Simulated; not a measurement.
# Cu2S2Fe2O2, PBE: a self-consistent calculation at fixed positions

Program: an electronic-structure code (development build), plane waves with its own PAW datasets. The cell is disordered. It was generated, and needn't be a real material.

## Input

Lengths are in Å, energies in eV and positions fractional. Keys for the starting density, mixing and convergence are left out.

```yaml
crystal:
  lattice:
    - [5.195897, -0.214846, 1.958686]
    - [-1.12896, 5.200476, 0.168899]
    - [0.091763, -0.898905, 5.262945]
  atoms:
    - { symbol: Cu, position: [0.371819, 0.516868, 0.26239] }
    - { symbol: Cu, position: [0.087751, 0.770331, 0.907456] }
    - { symbol: S, position: [0.236788, 0.989774, 0.332222] }
    - { symbol: S, position: [0.830057, 0.518169, 0.5711] }
    - { symbol: Fe, position: [0.304938, 0.300362, 0.758975] }
    - { symbol: Fe, position: [0.718843, 8.6e-05, 0.633328] }
    - { symbol: O, position: [0.801372, 0.342554, 0.967222] }
    - { symbol: O, position: [0.933605, 0.155443, 0.173819] }
kpoints:
  mp_grid: { grid: [4, 4, 4], shift: [0.0, 0.0, 0.0] }
magnetization:
  spin_polarized: false
scf:
  occupations: { method: fermi_dirac }
  lower_state_search: "off"
hamiltonian:
  pseudopotentials: { kind: paw }
  xc: pbe
basis:
  ecutwfc: 420
```

## Result

- Free energy: -25136.6749 eV per cell, -3142.0844 eV per atom (its zero depends on the PAW datasets)
- Energy extrapolated to zero smearing: -25136.3782 eV per cell
- Valence electrons: 94
- k-points at the start of the run: 36
- Spin: not polarised

Electrons near each atom are the smooth valence density's integral over a sphere (radii in Å: Cu 1.40, S 1.32, Fe 1.40, O 0.95). The spheres may overlap, only waves up to 11 Å⁻¹ are summed, and the values aren't ionic charges.

| Atom | Electrons |
|---|---|
| Cu 1 | 17.94 |
| Cu 2 | 17.98 |
| S 3 | 4.98 |
| S 4 | 4.96 |
| Fe 5 | 14.92 |
| Fe 6 | 14.85 |
| O 7 | 5.28 |
| O 8 | 5.28 |

Long-wave Fourier components of the smooth valence density, as its integral over the cell times exp(-iG·r), in electrons:

| h k l | d, Å | Re | Im |
|---|---|---|---|
| 0 1 0 | 5.179 | -5.11 | -2.78 |
| 1 0 0 | 5.069 | 4.40 | -13.9 |
| 0 0 1 | 4.952 | 5.96 | 10.9 |
| 1 0 1 | 4.398 | 7.61 | -1.83 |
| 1 -1 0 | 4.023 | 8.33 | 6.84 |
| 1 -1 1 | 3.781 | 7.55 | -20.5 |
| 0 1 -1 | 3.690 | -7.91 | -8.77 |
| 0 1 1 | 3.478 | -3.49 | 20.5 |
| 1 1 0 | 3.322 | 14.9 | 29.2 |
| 1 0 -1 | 3.047 | 20.8 | -18.0 |
| 1 1 1 | 3.043 | -1.57 | -20.1 |
| 1 -1 -1 | 2.720 | -19.5 | -10.7 |
| 2 0 1 | 2.668 | 29.1 | -19.1 |
| 2 -1 1 | 2.633 | 3.98 | -20.1 |

This state isn't known to be the ground state.
